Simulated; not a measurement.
# Se8Al4Li4, PBE: a self-consistent calculation at fixed positions

Program: an electronic-structure code (development build), plane waves with its own PAW datasets. The cell is strained, with displaced atoms. It was generated, and needn't be a real material.

## Input

Lengths are in Å, energies in eV and positions fractional. Keys for the starting density, mixing and convergence are left out.

```yaml
crystal:
  lattice:
    - [7.168986, 0.078265, -0.045191]
    - [0.094818, 8.333787, -0.124514]
    - [-0.04321, -0.09827, 6.499789]
  atoms:
    - { symbol: Se, position: [0.059923, 0.098076, 0.631739] }
    - { symbol: Se, position: [0.930361, 0.877534, 0.136434] }
    - { symbol: Se, position: [0.421323, 0.650102, 0.163944] }
    - { symbol: Se, position: [0.554938, 0.382609, 0.66544] }
    - { symbol: Se, position: [0.407104, 0.169321, 0.084139] }
    - { symbol: Se, position: [0.56718, 0.8739, 0.573957] }
    - { symbol: Se, position: [0.078618, 0.636326, 0.62383] }
    - { symbol: Se, position: [0.857152, 0.354356, 0.099516] }
    - { symbol: Al, position: [0.061483, 0.119219, 0.965445] }
    - { symbol: Al, position: [0.927105, 0.881682, 0.528222] }
    - { symbol: Al, position: [0.428244, 0.594652, 0.521578] }
    - { symbol: Al, position: [0.593036, 0.366813, 0.024276] }
    - { symbol: Li, position: [0.089627, 0.642805, 0.986747] }
    - { symbol: Li, position: [0.877228, 0.352351, 0.544061] }
    - { symbol: Li, position: [0.459894, 0.151117, 0.472176] }
    - { symbol: Li, position: [0.597959, 0.863831, 0.007733] }
kpoints:
  mp_grid: { grid: [3, 2, 3], shift: [0.5, 0.0, 0.0] }
magnetization:
  spin_polarized: false
scf:
  occupations: { method: fermi_dirac }
  lower_state_search: "off"
hamiltonian:
  pseudopotentials: { kind: paw }
  xc: pbe
basis:
  ecutwfc: 420
```

## Result

- Free energy: -46734.2804 eV per cell, -2920.8925 eV per atom (its zero depends on the PAW datasets)
- Energy extrapolated to zero smearing: -46734.2803 eV per cell
- Valence electrons: 152
- k-points at the start of the run: 10
- Spin: not polarised

Electrons near each atom are the smooth valence density's integral over a sphere (radii in Å: Se 1.40, Al 1.40, Li 1.40). The spheres may overlap, only waves up to 11 Å⁻¹ are summed, and the values aren't ionic charges.

| Atom | Electrons |
|---|---|
| Se 1 | 15.39 |
| Se 2 | 15.09 |
| Se 3 | 15.08 |
| Se 4 | 15.35 |
| Se 5 | 15.20 |
| Se 6 | 15.04 |
| Se 7 | 15.12 |
| Se 8 | 15.36 |
| Al 9 | 2.18 |
| Al 10 | 2.32 |
| Al 11 | 2.24 |
| Al 12 | 3.00 |
| Li 13 | 2.82 |
| Li 14 | 2.62 |
| Li 15 | 2.75 |
| Li 16 | 2.65 |

Long-wave Fourier components of the smooth valence density, as the integral over the cell of the density times exp(-iG·r), in electrons:

| h k l | d, Å | Re | Im |
|---|---|---|---|
| 0 1 0 | 8.329 | 1.94 | 0.35 |
| 1 0 0 | 7.167 | -3.91 | 2.97 |
| 0 0 1 | 6.497 | 1.00 | 1.66 |
| 1 1 0 | 5.493 | 13.7 | 3.48 |
| 1 -1 0 | 5.375 | 2.83 | -5.68 |
| 0 1 -1 | 5.199 | -9.54 | -8.57 |
| 0 1 1 | 5.050 | 3.26 | -12.1 |
| 1 0 -1 | 4.844 | -2.60 | -1.83 |
| 1 0 1 | 4.784 | 3.03 | 7.14 |
| 1 1 -1 | 4.256 | 5.11 | 1.59 |
| 0 2 0 | 4.165 | -11.8 | 3.14 |
| 1 -1 1 | 4.162 | 6.74 | -9.16 |
| 1 1 1 | 4.136 | 0.43 | 0.02 |
| 1 -1 -1 | 4.121 | -5.81 | -9.39 |

This state isn't known to be the ground state.
